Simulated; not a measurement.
# Zr2Sc2O4, a composed functional: a self-consistent calculation at fixed positions

Program: an electronic-structure code (development build), plane waves with its own PAW datasets. The cell is a known structure type with other elements put in, at an estimated volume. It was generated, and needn't be a real material.

## Input

Lengths are in Å, energies in eV and positions fractional. Keys for the starting density, mixing and convergence are left out.

```yaml
crystal:
  lattice:
    - [1.567158, 2.714395, 0.0]
    - [-1.567158, 2.714395, 0.0]
    - [0.0, 0.0, 12.008213]
  atoms:
    - { symbol: Zr, position: [0.3333, 0.3334, 0.25] }
    - { symbol: Zr, position: [0.6666, 0.6667, 0.75] }
    - { symbol: Sc, position: [0.0, 0.0, 0.0] }
    - { symbol: Sc, position: [0.0, 0.0, 0.5] }
    - { symbol: O, position: [0.3333, 0.3334, 0.0818] }
    - { symbol: O, position: [0.6666, 0.6667, 0.5818] }
    - { symbol: O, position: [0.3333, 0.3334, 0.4182] }
    - { symbol: O, position: [0.6667, 0.6667, 0.9182] }
kpoints:
  mp_grid: { grid: [7, 7, 2], shift: [0.0, 0.0, 0.5] }
magnetization:
  spin_polarized: false
scf:
  occupations: { method: fermi_dirac }
  lower_state_search: "off"
hamiltonian:
  pseudopotentials: { kind: paw }
  xc: { exchange: r2scan, correlation: pbesol }
basis:
  ecutwfc: 500
```

## Result

- Free energy: -14984.5512 eV per cell, -1873.0689 eV per atom (its zero depends on the PAW datasets)
- Energy extrapolated to zero smearing: -14984.4615 eV per cell
- Valence electrons: 70
- k-points at the start of the run: 49
- Spin: not polarised

Electrons near each atom are the smooth valence density's integral over a sphere (radii in Å: Zr 1.40, Sc 1.40, O 0.95). The spheres may overlap, only waves up to 11 Å⁻¹ are summed, and the values aren't ionic charges.

| Atom | Electrons |
|---|---|
| Zr 1 | 10.40 |
| Zr 2 | 10.40 |
| Sc 3 | 10.35 |
| Sc 4 | 10.35 |
| O 5 | 5.91 |
| O 6 | 5.91 |
| O 7 | 5.91 |
| O 8 | 5.91 |

Long-wave Fourier components of the smooth valence density, as its integral over the cell times exp(-iG·r), in electrons:

| h k l | d, Å | Re | Im |
|---|---|---|---|
| 0 0 2 | 6.004 | 10.4 | 0.00 |
| 0 0 4 | 3.002 | 16.7 | 0.00 |
| 0 1 0 | 2.714 | -2.08 | 0.00 |
| 1 0 0 | 2.714 | -2.07 | 0.00 |
| 1 1 0 | 2.714 | -2.07 | 0.00 |
| 0 1 1 | 2.648 | -15.7 | 0.00 |
| 0 1 -1 | 2.648 | 15.7 | 0.00 |
| 1 0 1 | 2.648 | -15.7 | 0.00 |
| 1 0 -1 | 2.648 | 15.7 | 0.00 |
| 1 1 1 | 2.648 | 15.7 | 0.00 |
| 1 1 -1 | 2.648 | -15.7 | 0.00 |
| 0 1 2 | 2.473 | 11.0 | 0.00 |
| 0 1 -2 | 2.473 | 11.0 | 0.00 |
| 1 0 2 | 2.473 | 11.0 | 0.00 |

This state isn't known to be the ground state.
